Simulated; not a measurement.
# C4N8Hg4, PBE: a self-consistent calculation at fixed positions

Program: an electronic-structure code (development build), plane waves with its own PAW datasets. The cell is a slab in vacuum. It was generated, and needn't be a real material.

## Input

Lengths are in Å, energies in eV and positions fractional. Keys for the starting density, mixing and convergence are left out.

```yaml
crystal:
  lattice:
    - [6.951969, 0.0, 0.0]
    - [-2.214251, -5.171083, 0.0]
    - [0.0, 0.0, 24.21371209]
  atoms:
    - { symbol: C, position: [0.232042, 0.431646, 0.46244389] }
    - { symbol: C, position: [0.271471, 0.569183, 0.60625239] }
    - { symbol: C, position: [0.773401, 0.565008, 0.39227645] }
    - { symbol: C, position: [0.732989, 0.435178, 0.53767219] }
    - { symbol: "N", position: [0.219534, 0.185494, 0.46328825] }
    - { symbol: "N", position: [0.285972, 0.817954, 0.60990973] }
    - { symbol: "N", position: [0.783621, 0.81364, 0.38941836] }
    - { symbol: "N", position: [0.717102, 0.185635, 0.53520278] }
    - { symbol: "N", position: [0.303494, 0.656844, 0.46263624] }
    - { symbol: "N", position: [0.20757, 0.350099, 0.60710869] }
    - { symbol: "N", position: [0.701955, 0.340903, 0.39129877] }
    - { symbol: "N", position: [0.796424, 0.649515, 0.53641327] }
    - { symbol: Hg, position: [0.761957, 0.995441, 0.46557592] }
    - { symbol: Hg, position: [0.744512, 0.006995, 0.61178218] }
    - { symbol: Hg, position: [0.242315, 0.997208, 0.38821782] }
    - { symbol: Hg, position: [0.262162, 0.994175, 0.53374886] }
kpoints:
  mp_grid: { grid: [3, 4, 1], shift: [0.0, 0.0, 0.0] }
magnetization:
  spin_polarized: false
scf:
  occupations: { method: fermi_dirac }
hamiltonian:
  pseudopotentials: { kind: paw }
  xc: pbe
basis:
  ecutwfc: 420
efield:
  axis: 3
  dipole_correction: true
```

## Result

- Free energy: -59315.5469 eV per cell, -3707.2217 eV per atom (its zero depends on the PAW datasets)
- Energy extrapolated to zero smearing: -59315.4828 eV per cell
- Valence electrons: 136
- k-points at the start of the run: 7
- Spin: not polarised

Electrons near each atom are the smooth valence density's integral over a sphere (radii in Å: C 1.06, N 1.02, Hg 1.40). The spheres may overlap, only waves up to 11 Å⁻¹ are summed, and the values aren't ionic charges.

| Atom | Electrons |
|---|---|
| C 1 | 5.09 |
| C 2 | 5.19 |
| C 3 | 5.07 |
| C 4 | 5.28 |
| N 5 | 5.13 |
| N 6 | 4.92 |
| N 7 | 4.90 |
| N 8 | 5.11 |
| N 9 | 5.31 |
| N 10 | 5.36 |
| N 11 | 5.29 |
| N 12 | 5.45 |
| Hg 13 | 18.58 |
| Hg 14 | 18.41 |
| Hg 15 | 18.41 |
| Hg 16 | 18.58 |

Long-wave Fourier components of the smooth valence density, as the integral over the cell of the density times exp(-iG·r), in electrons:

| h k l | d, Å | Re | Im |
|---|---|---|---|
| 0 0 1 | 24.214 | -118 | -0.24 |
| 0 0 2 | 12.107 | 71.5 | 0.32 |
| 0 0 3 | 8.071 | -18.9 | -0.21 |
| 1 0 0 | 6.391 | -0.21 | 0.02 |
| 1 0 1 | 6.179 | -4.85 | -1.65 |
| 1 0 -1 | 6.179 | 5.28 | 1.71 |
| 0 0 4 | 6.053 | -18.1 | 0.00 |
| 1 0 2 | 5.652 | 6.25 | 2.54 |
| 1 0 -2 | 5.652 | -6.70 | -2.82 |
| 0 1 0 | 5.171 | 52.4 | 0.53 |
| 1 -1 0 | 5.126 | -1.10 | -0.14 |
| 0 1 1 | 5.057 | -44.6 | -0.05 |
| 0 1 -1 | 5.057 | -45.6 | 0.21 |
| 1 -1 1 | 5.015 | -17.7 | -6.03 |

This state isn't known to be the ground state.
